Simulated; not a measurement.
# F6NiCr, PBE: a self-consistent calculation at fixed positions

Program: an electronic-structure code (development build), plane waves with its own PAW datasets. The cell is a known structure type with other elements put in, at an estimated volume. It was generated, and needn't be a real material.

## Input

Lengths are in Å, energies in eV and positions fractional. Keys for the starting density, mixing and convergence are left out.

```yaml
crystal:
  lattice:
    - [0.0, 3.9001541, 3.9001541]
    - [3.9001541, 0.0, 3.9001541]
    - [3.9001541, 3.9001541, 0.0]
  atoms:
    - { symbol: F, position: [0.24575, 0.75425, 0.24575] }
    - { symbol: F, position: [0.24575, 0.75425, 0.75425] }
    - { symbol: F, position: [0.75425, 0.24575, 0.75425] }
    - { symbol: F, position: [0.75425, 0.24575, 0.24575] }
    - { symbol: F, position: [0.24575, 0.24575, 0.75425] }
    - { symbol: F, position: [0.75425, 0.75425, 0.24575] }
    - { symbol: Ni, position: [0.0, 0.0, 0.0], spin: 2, spin_axis: [0.70711, 0.70711, 0.0] }
    - { symbol: Cr, position: [0.5, 0.5, 0.5], spin: -3, spin_axis: [0.70711, 0.70711, 0.0] }
kpoints:
  mp_grid: { grid: [4, 4, 4], shift: [0.0, 0.0, 0.0] }
magnetization:
  noncollinear: true
  spin_orbit: false
scf:
  occupations: { method: fermi_dirac }
hamiltonian:
  pseudopotentials: { kind: paw }
  xc: pbe
basis:
  ecutwfc: 420
```

## Result

- Free energy: -14067.6439 eV per cell, -1758.4555 eV per atom (its zero depends on the PAW datasets)
- Energy extrapolated to zero smearing: -14067.5183 eV per cell
- Valence electrons: 74
- k-points at the start of the run: 8
- Spin: spinor wavefunctions
- Total spin moment of the cell: about (-3.3, -3.3, 0.0) μB

Electrons near each atom are the smooth valence density's integral over a sphere (radii in Å: F 0.96, Ni 1.38, Cr 1.40). The spheres may overlap, only waves up to 11 Å⁻¹ are summed, and the values aren't ionic charges. The spin moments are the program's own, under a smooth weight round each atom that overlaps its neighbours', so an atom can show some of a neighbour's spin and they needn't add up to the total.

| Atom | Electrons | Spin moment (x, y, z), μB |
|---|---|---|
| F 1 | 6.69 | -0.17, -0.17, 0.00 |
| F 2 | 6.69 | -0.17, -0.17, 0.00 |
| F 3 | 6.69 | -0.17, -0.17, 0.00 |
| F 4 | 6.69 | -0.17, -0.17, 0.00 |
| F 5 | 6.69 | -0.17, -0.17, 0.00 |
| F 6 | 6.69 | -0.17, -0.17, 0.00 |
| Ni 7 | 18.06 | -1.24, -1.24, 0.00 |
| Cr 8 | 13.50 | -1.65, -1.65, 0.00 |

Long-wave Fourier components of the smooth valence density, as the integral over the cell of the density times exp(-iG·r), in electrons:

| h k l | d, Å | Re | Im |
|---|---|---|---|
| 0 1 0 | 4.503 | 5.25 | 0.00 |
| 1 0 0 | 4.503 | 5.25 | 0.00 |
| 0 0 1 | 4.503 | 5.25 | 0.00 |
| 1 1 1 | 4.503 | 5.25 | 0.00 |
| 1 1 0 | 3.900 | 37.2 | 0.00 |
| 0 1 1 | 3.900 | 37.2 | 0.00 |
| 1 0 1 | 3.900 | 37.2 | 0.00 |
| 1 -1 0 | 2.758 | 11.0 | 0.00 |
| 0 1 -1 | 2.758 | 11.0 | 0.00 |
| 1 0 -1 | 2.758 | 11.0 | 0.00 |
| 1 2 1 | 2.758 | 11.0 | 0.00 |
| 2 1 1 | 2.758 | 11.0 | 0.00 |
| 1 1 2 | 2.758 | 11.0 | 0.00 |
| 0 2 1 | 2.352 | 3.78 | 0.00 |

This state isn't known to be the ground state.
